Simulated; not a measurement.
# Rh4Ti4As4, a composed functional: a self-consistent calculation at fixed positions

Program: an electronic-structure code (development build), plane waves with its own PAW datasets. The cell is strained, with displaced atoms. It was generated, and needn't be a real material.

## Input

Lengths are in Å, energies in eV and positions fractional. Keys for the starting density, mixing and convergence are left out.

```yaml
crystal:
  lattice:
    - [6.253801, 0.077108, -0.06186]
    - [0.046455, 3.82573, 0.043338]
    - [-0.072154, 0.083905, 7.382344]
  atoms:
    - { symbol: Rh, position: [0.882269, 0.275748, 0.083723] }
    - { symbol: Rh, position: [0.629048, 0.763711, 0.565615] }
    - { symbol: Rh, position: [0.394447, 0.230249, 0.474294] }
    - { symbol: Rh, position: [0.173279, 0.783577, 0.942995] }
    - { symbol: Ti, position: [0.976124, 0.291234, 0.657505] }
    - { symbol: Ti, position: [0.570327, 0.741269, 0.184274] }
    - { symbol: Ti, position: [0.514939, 0.210107, 0.79316] }
    - { symbol: Ti, position: [0.016011, 0.71022, 0.345186] }
    - { symbol: As, position: [0.249077, 0.292972, 0.093279] }
    - { symbol: As, position: [0.209462, 0.721343, 0.641258] }
    - { symbol: As, position: [0.746604, 0.29476, 0.371871] }
    - { symbol: As, position: [0.717647, 0.764632, 0.888289] }
kpoints:
  mp_grid: { grid: [3, 5, 3], shift: [0.5, 0.0, 0.5] }
magnetization:
  spin_polarized: false
scf:
  occupations: { method: fermi_dirac }
  lower_state_search: "off"
hamiltonian:
  pseudopotentials: { kind: paw }
  xc: { exchange: rpbe, correlation: pbe }
basis:
  ecutwfc: 420
```

## Result

- Free energy: -55109.9985 eV per cell, -4592.4999 eV per atom (its zero depends on the PAW datasets)
- Energy extrapolated to zero smearing: -55109.8967 eV per cell
- Valence electrons: 176
- k-points at the start of the run: 23
- Spin: not polarised

Electrons near each atom are the smooth valence density's integral over a sphere (radii in Å: Rh 1.40, Ti 1.40, As 1.40). The spheres may overlap, only waves up to 11 Å⁻¹ are summed, and the values aren't ionic charges.

| Atom | Electrons |
|---|---|
| Rh 1 | 16.71 |
| Rh 2 | 16.82 |
| Rh 3 | 16.71 |
| Rh 4 | 16.82 |
| Ti 5 | 11.19 |
| Ti 6 | 11.08 |
| Ti 7 | 11.39 |
| Ti 8 | 11.07 |
| As 9 | 14.82 |
| As 10 | 14.87 |
| As 11 | 15.04 |
| As 12 | 14.72 |

Long-wave Fourier components of the smooth valence density, as the integral over the cell of the density times exp(-iG·r), in electrons:

| h k l | d, Å | Re | Im |
|---|---|---|---|
| 0 0 1 | 7.380 | -2.66 | 4.05 |
| 1 0 0 | 6.252 | -2.82 | 4.61 |
| 1 0 -1 | 4.818 | 6.26 | 0.60 |
| 1 0 1 | 4.723 | 22.5 | -9.97 |
| 0 1 0 | 3.824 | -6.73 | 0.86 |
| 0 0 2 | 3.690 | 20.0 | -8.65 |
| 0 1 1 | 3.428 | -14.8 | 9.90 |
| 0 1 -1 | 3.364 | 19.9 | -4.58 |
| 1 1 0 | 3.299 | -7.05 | -1.86 |
| 1 -1 0 | 3.227 | -9.39 | -0.09 |
| 1 0 -2 | 3.206 | 13.9 | -3.99 |
| 1 0 2 | 3.150 | -15.8 | -13.1 |
| 2 0 0 | 3.126 | -15.4 | -14.6 |
| 1 1 1 | 3.022 | -4.36 | -7.73 |

This state isn't known to be the ground state.
